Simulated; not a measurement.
# Si4Dy2Al4, PBE +U: a self-consistent calculation at fixed positions

Program: an electronic-structure code (development build), plane waves with its own PAW datasets. The cell matches entry 1521450 of the Crystallography Open Database, at 1.003 times its volume per atom.

## Input

Lengths are in Å, energies in eV and positions fractional. Keys for the starting density, mixing and convergence are left out.

```yaml
crystal:
  lattice:
    - [2.09489957, 3.62847619, 0.0]
    - [-2.09489957, 3.62847619, 6.57653299]
    - [4.18979914, 0.0, 6.57653299]
  atoms:
    - { symbol: Si, position: [0.37075, 0.29595, 0.96255] }
    - { symbol: Si, position: [0.87075, 0.79595, 0.46255] }
    - { symbol: Si, position: [0.12925, 0.20405, 0.53745] }
    - { symbol: Si, position: [0.62925, 0.70405, 0.03745] }
    - { symbol: Dy, position: [0.0, 0.0, 0.0], spin: 5.0 }
    - { symbol: Dy, position: [0.5, 0.5, 0.5], spin: 5.0 }
    - { symbol: Al, position: [0.17705, 0.48965, 0.15625] }
    - { symbol: Al, position: [0.67705, 0.98965, 0.65625] }
    - { symbol: Al, position: [0.32295, 0.01035, 0.34375] }
    - { symbol: Al, position: [0.82295, 0.51035, 0.84375] }
kpoints:
  mp_grid: { grid: [5, 3, 3], shift: [0.0, 0.0, 0.0] }
magnetization:
  spin_polarized: true
scf:
  occupations: { method: fermi_dirac }
hamiltonian:
  pseudopotentials: { kind: paw }
  xc: pbe
  hubbard:
    projectors: all-electron-ortho-atomic
    sites: [{ species: Dy, l: f, u_eff: 3.42 }]
basis:
  ecutwfc: 420
```

## Result

- Free energy: -25906.7828 eV per cell, -2590.6783 eV per atom (its zero depends on the PAW datasets)
- Energy extrapolated to zero smearing: -25906.6891 eV per cell
- Valence electrons: 68
- k-points at the start of the run: 23
- Spin: collinear
- Total spin moment of the cell: about 9.5 μB

Electrons near each atom are the smooth valence density's integral over a sphere (radii in Å: Si 1.40, Dy 1.40, Al 1.40). The spheres may overlap, only waves up to 11 Å⁻¹ are summed, and the values aren't ionic charges. The spin moments are the program's own, from other spheres that don't overlap.

| Atom | Electrons | Spin moment, μB |
|---|---|---|
| Si 1 | 3.53 | -0.01 |
| Si 2 | 3.53 | -0.01 |
| Si 3 | 3.53 | -0.01 |
| Si 4 | 3.53 | -0.01 |
| Dy 5 | 17.83 | 4.76 |
| Dy 6 | 17.83 | 4.76 |
| Al 7 | 2.19 | -0.01 |
| Al 8 | 2.19 | -0.01 |
| Al 9 | 2.19 | -0.01 |
| Al 10 | 2.19 | -0.01 |

Long-wave Fourier components of the smooth valence density, as its integral over the cell times exp(-iG·r), in electrons:

| h k l | d, Å | Re | Im |
|---|---|---|---|
| 0 1 1 | 6.577 | 29.6 | 0.00 |
| 1 0 1 | 3.628 | 23.0 | 0.00 |
| 1 1 0 | 3.628 | 23.0 | 0.00 |
| 0 1 -1 | 3.628 | 22.9 | 0.00 |
| 0 2 2 | 3.288 | 20.3 | 0.00 |
| 1 1 2 | 3.177 | 24.1 | 0.00 |
| 1 2 1 | 3.177 | 29.8 | 0.00 |
| 1 -1 0 | 3.177 | 29.8 | 0.00 |
| 1 0 -1 | 3.177 | 24.2 | 0.00 |
| 0 0 2 | 3.177 | 29.8 | 0.00 |
| 0 2 0 | 3.177 | 24.2 | 0.00 |
| 1 3 2 | 2.437 | 22.2 | 0.00 |
| 1 2 3 | 2.437 | 22.1 | 0.00 |
| 1 -2 -1 | 2.437 | 22.2 | 0.00 |

This state isn't known to be the ground state. An open f shell has many self-consistent states, and a run often ends in a higher one.
